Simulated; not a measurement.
# Sb2S2I2, r2SCAN: a self-consistent calculation at fixed positions

Program: an electronic-structure code (development build), plane waves with its own PAW datasets. The cell is a known structure type with other elements put in, then strained and with its atoms displaced. It was generated, and needn't be a real material.

## Input

Lengths are in Å, energies in eV and positions fractional. Keys for the starting density, mixing and convergence are left out.

```yaml
crystal:
  lattice:
    - [7.477909, -0.051185, -0.074861]
    - [0.324931, 5.758609, 3.829205]
    - [-1.195838, -1.001919, 3.888682]
  atoms:
    - { symbol: Sb, position: [0.763364, 0.501654, 0.642864] }
    - { symbol: Sb, position: [0.230956, 0.508644, 0.374608] }
    - { symbol: S, position: [0.082243, 0.265431, 0.947287] }
    - { symbol: S, position: [0.906554, 0.747576, 0.0851] }
    - { symbol: I, position: [0.655892, 0.20288, 0.221307] }
    - { symbol: I, position: [0.362538, 0.80921, 0.789546] }
kpoints:
  mp_grid: { grid: [3, 3, 5], shift: [0.0, 0.0, 0.5] }
magnetization:
  spin_polarized: false
scf:
  occupations: { method: cold, width: 0.1121 }
  lower_state_search: "off"
hamiltonian:
  pseudopotentials: { kind: paw }
  xc: r2scan
basis:
  ecutwfc: 500
```

## Result

- Free energy: -29867.4427 eV per cell, -4977.9071 eV per atom (its zero depends on the PAW datasets)
- Energy extrapolated to zero smearing: -29867.4427 eV per cell
- Valence electrons: 76
- k-points at the start of the run: 23
- Spin: not polarised

Electrons near each atom are the smooth valence density's integral over a sphere (radii in Å: Sb 1.40, S 1.32, I 1.40). The spheres may overlap, only waves up to 11 Å⁻¹ are summed, and the values aren't ionic charges.

| Atom | Electrons |
|---|---|
| Sb 1 | 12.79 |
| Sb 2 | 12.76 |
| S 3 | 5.13 |
| S 4 | 5.11 |
| I 5 | 15.06 |
| I 6 | 15.05 |

Long-wave Fourier components of the smooth valence density, as the integral over the cell of the density times exp(-iG·r), in electrons:

| h k l | d, Å | Re | Im |
|---|---|---|---|
| 1 0 0 | 7.084 | -6.84 | 1.42 |
| 0 1 0 | 6.541 | -16.6 | 0.50 |
| 1 1 0 | 5.168 | 8.35 | -1.44 |
| 1 -1 0 | 4.510 | -23.8 | 0.65 |
| 1 0 -1 | 3.896 | -4.09 | 2.10 |
| 0 1 1 | 3.870 | -3.91 | -0.13 |
| 1 -1 -1 | 3.812 | -5.47 | -0.39 |
| 0 0 1 | 3.787 | -2.13 | -0.07 |
| 2 0 0 | 3.542 | -22.4 | 0.24 |
| 2 1 0 | 3.308 | -8.57 | 3.25 |
| 0 2 0 | 3.270 | -4.18 | 0.56 |
| 1 2 0 | 3.136 | 16.9 | -2.55 |
| 2 0 -1 | 3.133 | 33.1 | -0.15 |
| 1 1 1 | 3.092 | 32.4 | -3.39 |

This state isn't known to be the ground state.
